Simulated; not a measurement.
# CdSe, r2SCAN: a self-consistent calculation at fixed positions

Program: an electronic-structure code (development build), plane waves with its own PAW datasets. The cell is a known structure type with other elements put in, at an estimated volume. It was generated, and needn't be a real material.

## Input

Lengths are in Å, energies in eV and positions fractional. Keys for the starting density, mixing and convergence are left out.

```yaml
crystal:
  lattice:
    - [0.0, 2.786877, 2.786877]
    - [2.786877, 0.0, 2.786877]
    - [2.786877, 2.786877, 0.0]
  atoms:
    - { symbol: Cd, position: [0.5, 0.5, 0.5] }
    - { symbol: Se, position: [0.0, 0.0, 0.0] }
kpoints:
  mp_grid: { grid: [6, 6, 6], shift: [0.0, 0.0, 0.0] }
magnetization:
  spin_polarized: false
scf:
  occupations: { method: fermi_dirac, width: 0.0636 }
  lower_state_search: "off"
hamiltonian:
  pseudopotentials: { kind: paw }
  xc: r2scan
basis:
  ecutwfc: 500
```

## Result

- Free energy: -13747.5862 eV per cell, -6873.7931 eV per atom (its zero depends on the PAW datasets)
- Energy extrapolated to zero smearing: -13747.5832 eV per cell
- Valence electrons: 36
- k-points at the start of the run: 16
- Spin: not polarised

Electrons near each atom are the smooth valence density's integral over a sphere (radii in Å: Cd 1.40, Se 1.40). The spheres may overlap, only waves up to 11 Å⁻¹ are summed, and the values aren't ionic charges.

| Atom | Electrons |
|---|---|
| Cd 1 | 18.63 |
| Se 2 | 15.12 |

Long-wave Fourier components of the smooth valence density, as its integral over the cell times exp(-iG·r), in electrons:

| h k l | d, Å | Re | Im |
|---|---|---|---|
| 0 0 1 | 3.218 | -2.61 | 0.00 |
| 0 1 0 | 3.218 | -2.61 | 0.00 |
| 1 0 0 | 3.218 | -2.61 | 0.00 |
| 1 1 1 | 3.218 | -2.61 | 0.00 |
| 0 1 1 | 2.787 | 23.1 | 0.00 |
| 1 0 1 | 2.787 | 23.1 | 0.00 |
| 1 1 0 | 2.787 | 23.1 | 0.00 |
| 1 2 1 | 1.971 | 16.8 | 0.00 |
| 2 1 1 | 1.971 | 16.8 | 0.00 |
| 0 1 -1 | 1.971 | 16.8 | 0.00 |
| 1 0 -1 | 1.971 | 16.8 | 0.00 |
| 1 1 2 | 1.971 | 16.8 | 0.00 |
| 1 -1 0 | 1.971 | 16.8 | 0.00 |
| 0 1 2 | 1.681 | -0.87 | 0.00 |

This state isn't known to be the ground state.
